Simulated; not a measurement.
# CsTeAg5Se2, r2SCAN0: a self-consistent calculation at fixed positions

Program: an electronic-structure code (development build), plane waves with its own PAW datasets. The cell is a known structure type with other elements put in, at an estimated volume. It was generated, and needn't be a real material.

## Input

Lengths are in Å, energies in eV and positions fractional. Keys for the starting density, mixing and convergence are left out.

```yaml
crystal:
  lattice:
    - [4.326713, 0.0, 0.0]
    - [0.0, 4.326713, 0.0]
    - [0.0, 0.0, 11.276521]
  atoms:
    - { symbol: Cs, position: [0.5, 0.5, 0.5] }
    - { symbol: Te, position: [0.5, 0.5, 0.0] }
    - { symbol: Ag, position: [0.0, 0.0, 0.0] }
    - { symbol: Ag, position: [0.0, 0.5, 0.19644] }
    - { symbol: Ag, position: [0.5, 0.0, 0.19644] }
    - { symbol: Ag, position: [0.0, 0.5, 0.80356] }
    - { symbol: Ag, position: [0.5, 0.0, 0.80356] }
    - { symbol: Se, position: [0.0, 0.0, 0.31865] }
    - { symbol: Se, position: [0.0, 0.0, 0.68135] }
kpoints:
  mp_grid: { grid: [3, 3, 1], shift: [0, 0, 0] }
magnetization:
  spin_polarized: false
scf:
  occupations: { method: gaussian, width: 0.0668 }
hamiltonian:
  pseudopotentials: { kind: paw }
  xc: r2scan0
basis:
  ecutwfc: 500
```

## Result

The hybrid ran on the mesh above. Its free energy and density were then corrected to a 4×4×2 mesh, by adding the change that an r2SCAN run showed between the two meshes.

- Free energy: -61656.8219 eV per cell, -6850.7580 eV per atom (its zero depends on the PAW datasets)
- Valence electrons: 152
- k-points at the start of the run: 3
- Spin: not polarised

Electrons near each atom are the smooth valence density's integral over a sphere (radii in Å: Cs 1.40, Te 1.40, Ag 1.40, Se 1.40). The spheres may overlap, only waves up to 11 Å⁻¹ are summed, and the values aren't ionic charges.

| Atom | Electrons |
|---|---|
| Cs 1 | 6.70 |
| Te 2 | 14.16 |
| Ag 3 | 17.96 |
| Ag 4 | 18.13 |
| Ag 5 | 18.13 |
| Ag 6 | 18.13 |
| Ag 7 | 18.13 |
| Se 8 | 15.20 |
| Se 9 | 15.20 |

Long-wave Fourier components of the smooth valence density, as its integral over the cell times exp(-iG·r), in electrons:

| h k l | d, Å | Re | Im |
|---|---|---|---|
| 0 0 1 | 11.277 | 36.8 | 0.00 |
| 0 0 2 | 5.638 | -34.4 | 0.00 |
| 0 1 0 | 4.327 | 24.6 | 0.00 |
| 1 0 0 | 4.327 | 24.6 | 0.00 |
| 0 1 1 | 4.040 | -2.72 | 0.00 |
| 0 1 -1 | 4.040 | -2.72 | 0.00 |
| 1 0 1 | 4.040 | -2.72 | 0.00 |
| 1 0 -1 | 4.040 | -2.72 | 0.00 |
| 0 0 3 | 3.759 | -3.79 | 0.00 |
| 0 1 2 | 3.433 | -15.8 | 0.00 |
| 0 1 -2 | 3.433 | -15.8 | 0.00 |
| 1 0 2 | 3.433 | -15.8 | 0.00 |
| 1 0 -2 | 3.433 | -15.8 | 0.00 |
| 1 1 0 | 3.059 | -3.84 | 0.00 |

This state isn't known to be the ground state.
